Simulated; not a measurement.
# H2Se, r2SCAN: a self-consistent calculation at fixed positions

Program: an electronic-structure code (development build), plane waves with its own PAW datasets. The cell is a known structure type with other elements put in, then strained and with its atoms displaced. It was generated, and needn't be a real material.

## Input

Lengths are in Å, energies in eV and positions fractional. Keys for the starting density, mixing and convergence are left out.

```yaml
crystal:
  lattice:
    - [-0.02845, 2.949288, 2.859652]
    - [2.815332, -0.028125, 2.859326]
    - [2.801724, 2.935354, -0.014517]
  atoms:
    - { symbol: H, position: [0.230572, 0.265452, 0.254037] }
    - { symbol: H, position: [0.735558, 0.794985, 0.736209] }
    - { symbol: Se, position: [0.015889, 0.992875, 0.003054] }
kpoints:
  mp_grid: { grid: [5, 5, 5], shift: [0.5, 0.5, 0.0] }
magnetization:
  spin_polarized: false
scf:
  occupations: { method: cold, width: 0.018 }
  lower_state_search: "off"
hamiltonian:
  pseudopotentials: { kind: paw }
  xc: r2scan
basis:
  ecutwfc: 500
```

## Result

- Free energy: -5506.2198 eV per cell, -1835.4066 eV per atom (its zero depends on the PAW datasets)
- Energy extrapolated to zero smearing: -5506.2198 eV per cell
- Valence electrons: 18
- k-points at the start of the run: 63
- Spin: not polarised

Electrons near each atom are the smooth valence density's integral over a sphere (radii in Å: H 0.66, Se 1.40). The spheres may overlap, only waves up to 11 Å⁻¹ are summed, and the values aren't ionic charges.

| Atom | Electrons |
|---|---|
| H 1 | 0.41 |
| H 2 | 0.41 |
| Se 3 | 14.55 |

Long-wave Fourier components of the smooth valence density, as the integral over the cell of the density times exp(-iG·r), in electrons:

| h k l | d, Å | Re | Im |
|---|---|---|---|
| 1 0 0 | 3.343 | 11.5 | -1.15 |
| 0 1 0 | 3.341 | 11.6 | 0.50 |
| 0 0 1 | 3.321 | 11.4 | -0.23 |
| 1 1 1 | 3.299 | 11.3 | -0.85 |
| 1 0 1 | 2.956 | 9.53 | -1.46 |
| 1 1 0 | 2.867 | 9.42 | -0.49 |
| 0 1 1 | 2.822 | 9.33 | 0.45 |
| 0 1 -1 | 2.063 | 8.58 | 0.34 |
| 1 -1 0 | 2.056 | 8.47 | -0.92 |
| 2 1 1 | 2.053 | 8.46 | -1.31 |
| 1 1 2 | 2.027 | 8.41 | -0.73 |
| 1 0 -1 | 2.017 | 8.40 | -0.57 |
| 1 2 1 | 2.006 | 8.35 | -0.39 |
| 1 -1 1 | 1.779 | 6.72 | -1.12 |

This state isn't known to be the ground state.
